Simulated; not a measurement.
# Nb4B8Co4, a composed functional: a self-consistent calculation at fixed positions

Program: an electronic-structure code (development build), plane waves with its own PAW datasets. The cell is strained, with displaced atoms. It was generated, and needn't be a real material.

## Input

Lengths are in Å, energies in eV and positions fractional. Keys for the starting density, mixing and convergence are left out.

```yaml
crystal:
  lattice:
    - [6.258255, 0.005686, -0.00738]
    - [0.002935, 3.22974, -0.001663]
    - [-0.01001, -0.004368, 8.483728]
  atoms:
    - { symbol: Nb, position: [0.118024, 0.266381, 0.124139] }
    - { symbol: Nb, position: [0.364535, 0.691711, 0.622455] }
    - { symbol: Nb, position: [0.662841, 0.25165, 0.365327] }
    - { symbol: Nb, position: [0.894973, 0.763198, 0.859699] }
    - { symbol: B, position: [0.176078, 0.296325, 0.820391] }
    - { symbol: B, position: [0.303868, 0.732973, 0.310435] }
    - { symbol: B, position: [0.660856, 0.291776, 0.687994] }
    - { symbol: B, position: [0.865943, 0.848532, 0.194597] }
    - { symbol: B, position: [0.235423, 0.243803, 0.405101] }
    - { symbol: B, position: [0.243179, 0.772755, 0.90023] }
    - { symbol: B, position: [0.728171, 0.302498, 0.098473] }
    - { symbol: B, position: [0.76836, 0.760148, 0.588417] }
    - { symbol: Co, position: [0.988301, 0.198312, 0.614358] }
    - { symbol: Co, position: [0.497388, 0.746766, 0.105909] }
    - { symbol: Co, position: [0.456022, 0.264564, 0.866979] }
    - { symbol: Co, position: [0.983375, 0.772512, 0.391177] }
kpoints:
  mp_grid: { grid: [3, 6, 2], shift: [0.0, 0.0, 0.5] }
magnetization:
  spin_polarized: false
scf:
  occupations: { method: fermi_dirac }
  lower_state_search: "off"
hamiltonian:
  pseudopotentials: { kind: paw }
  xc: { exchange: { rpw86: 0.8, b88: 0.2 }, correlation: lyp }
basis:
  ecutwfc: 420
```

## Result

- Free energy: -40204.7870 eV per cell, -2512.7992 eV per atom (its zero depends on the PAW datasets)
- Energy extrapolated to zero smearing: -40204.6018 eV per cell
- Valence electrons: 144
- k-points at the start of the run: 18
- Spin: not polarised

Electrons near each atom are the smooth valence density's integral over a sphere (radii in Å: Nb 1.40, B 1.15, Co 1.39). The spheres may overlap, only waves up to 11 Å⁻¹ are summed, and the values aren't ionic charges.

| Atom | Electrons |
|---|---|
| Nb 1 | 11.46 |
| Nb 2 | 11.37 |
| Nb 3 | 11.38 |
| Nb 4 | 11.44 |
| B 5 | 3.57 |
| B 6 | 3.03 |
| B 7 | 3.08 |
| B 8 | 3.31 |
| B 9 | 3.03 |
| B 10 | 3.31 |
| B 11 | 2.95 |
| B 12 | 3.13 |
| Co 13 | 17.36 |
| Co 14 | 17.00 |
| Co 15 | 17.54 |
| Co 16 | 17.57 |

Long-wave Fourier components of the smooth valence density, as its integral over the cell times exp(-iG·r), in electrons:

| h k l | d, Å | Re | Im |
|---|---|---|---|
| 0 0 1 | 8.484 | -1.64 | 2.47 |
| 1 0 0 | 6.258 | 5.23 | -1.98 |
| 1 0 -1 | 5.042 | -30.2 | -5.03 |
| 1 0 1 | 5.031 | -19.8 | -7.99 |
| 0 0 2 | 4.242 | 1.43 | 0.28 |
| 1 0 -2 | 3.515 | 10.7 | -2.82 |
| 1 0 2 | 3.507 | -7.45 | 0.88 |
| 0 1 0 | 3.230 | 1.45 | 0.00 |
| 2 0 0 | 3.129 | 38.9 | 11.8 |
| 0 1 -1 | 3.019 | -19.2 | 1.01 |
| 0 1 1 | 3.017 | 11.5 | -0.83 |
| 2 0 -1 | 2.938 | 21.5 | -3.53 |
| 2 0 1 | 2.933 | -16.2 | 2.54 |
| 1 1 0 | 2.872 | 7.74 | 3.85 |

This state isn't known to be the ground state.
